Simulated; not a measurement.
# OsZnBa2O6, PBE +U with spin-orbit coupling: a self-consistent calculation at fixed positions

Program: an electronic-structure code (development build), plane waves with its own PAW datasets. The cell is a known structure type with other elements put in, at an estimated volume. It was generated, and needn't be a real material.

## Input

Lengths are in Å, energies in eV and positions fractional. Keys for the starting density, mixing and convergence are left out.

```yaml
crystal:
  lattice:
    - [0.0, 4.07817262, 4.07817262]
    - [4.07817262, 0.0, 4.07817262]
    - [4.07817262, 4.07817262, 0.0]
  atoms:
    - { symbol: Os, position: [0.0, 0.0, 0.0] }
    - { symbol: Zn, position: [0.5, 0.5, 0.5] }
    - { symbol: Ba, position: [0.25, 0.25, 0.25] }
    - { symbol: Ba, position: [0.75, 0.75, 0.75] }
    - { symbol: O, position: [0.759920337, 0.240079663, 0.240079663] }
    - { symbol: O, position: [0.240079663, 0.759920337, 0.759920337] }
    - { symbol: O, position: [0.240079663, 0.759920337, 0.240079663] }
    - { symbol: O, position: [0.759920337, 0.240079663, 0.759920337] }
    - { symbol: O, position: [0.240079663, 0.240079663, 0.759920337] }
    - { symbol: O, position: [0.759920337, 0.759920337, 0.240079663] }
kpoints:
  mp_grid: { grid: [4, 4, 4], shift: [0.0, 0.0, 0.0] }
magnetization:
  noncollinear: true
  spin_orbit: true
scf:
  occupations: { method: fermi_dirac }
hamiltonian:
  pseudopotentials: { kind: paw_fr }
  xc: pbe
  hubbard:
    projectors: all-electron-ortho-atomic
    sites: [{ species: Os, l: d, u: 4.06, j: 0.87 }]
basis:
  ecutwfc: 420
```

## Result

- Free energy: -30047.0358 eV per cell, -3004.7036 eV per atom (its zero depends on the PAW datasets)
- Energy extrapolated to zero smearing: -30046.9383 eV per cell
- Valence electrons: 84
- k-points at the start of the run: 8
- Spin: spinor wavefunctions, with every site's spin moment under 0.01 μB

Electrons near each atom are the smooth valence density's integral over a sphere (radii in Å: Os 1.40, Zn 1.40, Ba 1.40, O 0.95). The spheres may overlap, only waves up to 11 Å⁻¹ are summed, and the values aren't ionic charges.

| Atom | Electrons |
|---|---|
| Os 1 | 15.49 |
| Zn 2 | 11.44 |
| Ba 3 | 7.41 |
| Ba 4 | 7.41 |
| O 5 | 5.68 |
| O 6 | 5.68 |
| O 7 | 5.68 |
| O 8 | 5.68 |
| O 9 | 5.68 |
| O 10 | 5.68 |

Eigenvalues of the Hubbard occupation matrices (spin and orbital together):

- Os 1 5d: 0.44 0.44 0.44 0.44 0.44 0.44 0.79 0.79 0.79 0.79

Long-wave Fourier components of the smooth valence density, as its integral over the cell times exp(-iG·r), in electrons:

| h k l | d, Å | Re | Im |
|---|---|---|---|
| 0 0 1 | 4.709 | 4.14 | 0.00 |
| 0 1 0 | 4.709 | 4.14 | 0.00 |
| 1 0 0 | 4.709 | 4.14 | 0.00 |
| 1 1 1 | 4.709 | 4.14 | 0.00 |
| 0 1 1 | 4.078 | 20.5 | 0.00 |
| 1 0 1 | 4.078 | 20.5 | 0.00 |
| 1 1 0 | 4.078 | 20.5 | 0.00 |
| 0 1 -1 | 2.884 | 14.4 | 0.00 |
| 1 0 -1 | 2.884 | 14.4 | 0.00 |
| 1 1 2 | 2.884 | 14.4 | 0.00 |
| 1 2 1 | 2.884 | 14.4 | 0.00 |
| 1 -1 0 | 2.884 | 14.4 | 0.00 |
| 2 1 1 | 2.884 | 14.4 | 0.00 |
| 0 1 2 | 2.459 | -0.93 | 0.00 |

A later search on this cell and these settings reached a state 33 meV per atom lower, so the state above isn't the ground state.
